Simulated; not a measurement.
# O4Ba2Ti2, PBE with spin-orbit coupling: a self-consistent calculation at fixed positions

Program: an electronic-structure code (development build), plane waves with its own PAW datasets. The cell is a known structure type with other elements put in, at an estimated volume. It was generated, and needn't be a real material.

## Input

Lengths are in Å, energies in eV and positions fractional. Keys for the starting density, mixing and convergence are left out.

```yaml
crystal:
  lattice:
    - [2.966574, 4.75376, 0.0]
    - [2.966574, -4.75376, 0.0]
    - [0.0, 0.0, -4.919288]
  atoms:
    - { symbol: O, position: [0.33, 0.17, 0.75] }
    - { symbol: O, position: [0.67, 0.83, 0.25] }
    - { symbol: O, position: [0.17, 0.33, 0.25] }
    - { symbol: O, position: [0.83, 0.67, 0.75] }
    - { symbol: Ba, position: [0.345, 0.655, 0.75] }
    - { symbol: Ba, position: [0.655, 0.345, 0.25] }
    - { symbol: Ti, position: [0.0, 0.0, 0.0], spin: 1, spin_axis: [0.0, 0.0, -1.0] }
    - { symbol: Ti, position: [0.0, 0.0, 0.5], spin: 1, spin_axis: [0.0, 0.0, -1.0] }
kpoints:
  mp_grid: { grid: [4, 4, 4], shift: [0.5, 0.5, 0.5] }
magnetization:
  noncollinear: true
  spin_orbit: true
scf:
  occupations: { method: fermi_dirac }
hamiltonian:
  pseudopotentials: { kind: paw_fr }
  xc: pbe
basis:
  ecutwfc: 420
```

## Result

- Free energy: -19187.3178 eV per cell, -2398.4147 eV per atom (its zero depends on the PAW datasets)
- Energy extrapolated to zero smearing: -19187.2763 eV per cell
- Valence electrons: 68
- k-points at the start of the run: 12
- Spin: spinor wavefunctions, with every site's spin moment under 0.01 μB

Electrons near each atom are the smooth valence density's integral over a sphere (radii in Å: O 0.95, Ba 1.40, Ti 1.40). The spheres may overlap, only waves up to 11 Å⁻¹ are summed, and the values aren't ionic charges.

| Atom | Electrons |
|---|---|
| O 1 | 5.64 |
| O 2 | 5.64 |
| O 3 | 5.64 |
| O 4 | 5.64 |
| Ba 5 | 7.40 |
| Ba 6 | 7.40 |
| Ti 7 | 11.41 |
| Ti 8 | 11.41 |

Long-wave Fourier components of the smooth valence density, as its integral over the cell times exp(-iG·r), in electrons:

| h k l | d, Å | Re | Im |
|---|---|---|---|
| 0 1 0 | 5.034 | 12.1 | 0.00 |
| 1 0 0 | 5.034 | 12.1 | 0.00 |
| 1 -1 0 | 4.754 | 26.1 | 0.00 |
| 0 1 1 | 3.518 | -7.22 | 0.00 |
| 0 1 -1 | 3.518 | 7.22 | 0.00 |
| 1 0 1 | 3.518 | 7.22 | 0.00 |
| 1 0 -1 | 3.518 | -7.22 | 0.00 |
| 1 -1 1 | 3.418 | 8.36 | 0.00 |
| 1 -1 -1 | 3.418 | -8.36 | 0.00 |
| 1 1 0 | 2.967 | 3.45 | 0.00 |
| 1 -2 0 | 2.795 | 19.6 | 0.00 |
| 2 -1 0 | 2.795 | 19.6 | 0.00 |
| 0 2 0 | 2.517 | 2.46 | 0.00 |
| 2 0 0 | 2.517 | 2.46 | 0.00 |

This state isn't known to be the ground state.
